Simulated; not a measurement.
# Si2LiRu, HSE06 with spin-orbit coupling: a self-consistent calculation at fixed positions

Program: an electronic-structure code (development build), plane waves with its own PAW datasets. The cell is a known structure type with other elements put in, then strained and with its atoms displaced. It was generated, and needn't be a real material.

## Input

Lengths are in Å, energies in eV and positions fractional. Keys for the starting density, mixing and convergence are left out.

```yaml
crystal:
  lattice:
    - [-0.018937, 2.998547, 2.96229]
    - [2.998238, -0.015162, 2.958515]
    - [2.948131, 2.944665, 0.034945]
  atoms:
    - { symbol: Si, position: [0.22338, 0.247351, 0.259693] }
    - { symbol: Si, position: [0.778715, 0.716008, 0.774643] }
    - { symbol: Li, position: [0.512694, 0.474319, 0.519901] }
    - { symbol: Ru, position: [0.039122, 0.969691, 0.008675] }
kpoints:
  mp_grid: { grid: [3, 3, 3], shift: [0, 0, 0] }
magnetization:
  noncollinear: true
  spin_orbit: true
scf:
  occupations: { method: fermi_dirac }
hamiltonian:
  pseudopotentials: { kind: paw_fr }
  xc: hse06
basis:
  ecutwfc: 420
```

## Result

The hybrid ran on the mesh above. Its free energy and density were then corrected to a 5×5×5 mesh, by adding the change that a PBE run showed between the two meshes.

- Free energy: -7358.0707 eV per cell, -1839.5177 eV per atom (its zero depends on the PAW datasets)
- Valence electrons: 27
- k-points at the start of the run: 14
- Spin: spinor wavefunctions, with every site's spin moment under 0.01 μB

Electrons near each atom are the smooth valence density's integral over a sphere (radii in Å: Si 1.40, Li 1.40, Ru 1.40). The spheres may overlap, only waves up to 11 Å⁻¹ are summed, and the values aren't ionic charges.

| Atom | Electrons |
|---|---|
| Si 1 | 3.48 |
| Si 2 | 3.44 |
| Li 3 | 3.28 |
| Ru 4 | 15.51 |

Long-wave Fourier components of the smooth valence density, as its integral over the cell times exp(-iG·r), in electrons:

| h k l | d, Å | Re | Im |
|---|---|---|---|
| 1 0 0 | 3.456 | 9.09 | -2.54 |
| 0 1 0 | 3.450 | 8.44 | 1.72 |
| 1 1 1 | 3.428 | 8.43 | -1.13 |
| 0 0 1 | 3.374 | 8.86 | -0.34 |
| 0 1 1 | 2.982 | 9.42 | 1.38 |
| 1 0 1 | 2.978 | 9.09 | -3.04 |
| 1 1 0 | 2.943 | 9.44 | -0.61 |
| 1 -1 0 | 2.132 | 7.43 | -3.04 |
| 2 1 1 | 2.107 | 7.47 | -2.32 |
| 1 2 1 | 2.106 | 7.77 | 0.69 |
| 1 0 -1 | 2.083 | 7.66 | -1.05 |
| 1 1 2 | 2.083 | 7.55 | -1.26 |
| 0 1 -1 | 2.079 | 7.40 | 1.91 |
| 2 0 1 | 1.811 | 2.74 | -2.06 |

This state isn't known to be the ground state.
